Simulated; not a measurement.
# V2Rb2Br6, LC-ωPBE: a self-consistent calculation at fixed positions

Program: an electronic-structure code (development build), plane waves with its own PAW datasets. The cell matches entry 1530069 of the Crystallography Open Database, at 0.993 times its volume per atom.

## Input

Lengths are in Å, energies in eV and positions fractional. Keys for the starting density, mixing and convergence are left out.

```yaml
crystal:
  lattice:
    - [7.38934, 0.0, 0.0]
    - [-3.69467, 6.39936, 0.0]
    - [0.0, 0.0, 6.264181]
  atoms:
    - { symbol: V, position: [0.0, 0.0, 0.0] }
    - { symbol: V, position: [0.0, 0.0, 0.5] }
    - { symbol: Rb, position: [0.3333, 0.6667, 0.75] }
    - { symbol: Rb, position: [0.6666, 0.3333, 0.25] }
    - { symbol: Br, position: [0.1666, 0.3332, 0.25] }
    - { symbol: Br, position: [0.8334, 0.1666, 0.75] }
    - { symbol: Br, position: [0.6668, 0.8334, 0.25] }
    - { symbol: Br, position: [0.8334, 0.6668, 0.75] }
    - { symbol: Br, position: [0.1666, 0.8334, 0.25] }
    - { symbol: Br, position: [0.3332, 0.1666, 0.75] }
kpoints:
  mp_grid: { grid: [2, 2, 2], shift: [0, 0, 0] }
magnetization:
  spin_polarized: false
scf:
  occupations: { method: fermi_dirac }
hamiltonian:
  pseudopotentials: { kind: paw }
  xc: lc_wpbe
basis:
  ecutwfc: 420
```

## Result

The hybrid ran on the mesh above. Its free energy and density were then corrected to a 3×3×3 mesh, by adding the change that a PBE run showed between the two meshes.

- Free energy: -29074.7134 eV per cell, -2907.4713 eV per atom (its zero depends on the PAW datasets)
- Valence electrons: 86
- k-points at the start of the run: 6
- Spin: not polarised

Electrons near each atom are the smooth valence density's integral over a sphere (radii in Å: V 1.40, Rb 1.40, Br 1.40). The spheres may overlap, only waves up to 11 Å⁻¹ are summed, and the values aren't ionic charges.

| Atom | Electrons |
|---|---|
| V 1 | 11.82 |
| V 2 | 11.82 |
| Rb 3 | 7.43 |
| Rb 4 | 7.43 |
| Br 5 | 6.18 |
| Br 6 | 6.17 |
| Br 7 | 6.17 |
| Br 8 | 6.18 |
| Br 9 | 6.17 |
| Br 10 | 6.17 |

Long-wave Fourier components of the smooth valence density, as its integral over the cell times exp(-iG·r), in electrons:

| h k l | d, Å | Re | Im |
|---|---|---|---|
| 0 1 0 | 6.399 | 21.6 | 0.00 |
| 1 0 0 | 6.399 | 21.6 | 0.00 |
| 1 -1 0 | 6.399 | 21.6 | 0.00 |
| 0 1 1 | 4.476 | -2.30 | 0.00 |
| 0 1 -1 | 4.476 | 2.30 | 0.00 |
| 1 0 1 | 4.476 | 2.12 | 0.00 |
| 1 0 -1 | 4.476 | -2.12 | 0.00 |
| 1 -1 1 | 4.476 | -2.12 | 0.00 |
| 1 -1 -1 | 4.476 | 2.12 | 0.00 |
| 1 1 0 | 3.695 | 21.2 | 0.00 |
| 1 -2 0 | 3.695 | 21.2 | 0.00 |
| 2 -1 0 | 3.695 | 21.1 | 0.01 |
| 0 2 0 | 3.200 | 3.19 | 0.00 |
| 2 0 0 | 3.200 | 3.14 | 0.00 |

This state isn't known to be the ground state.
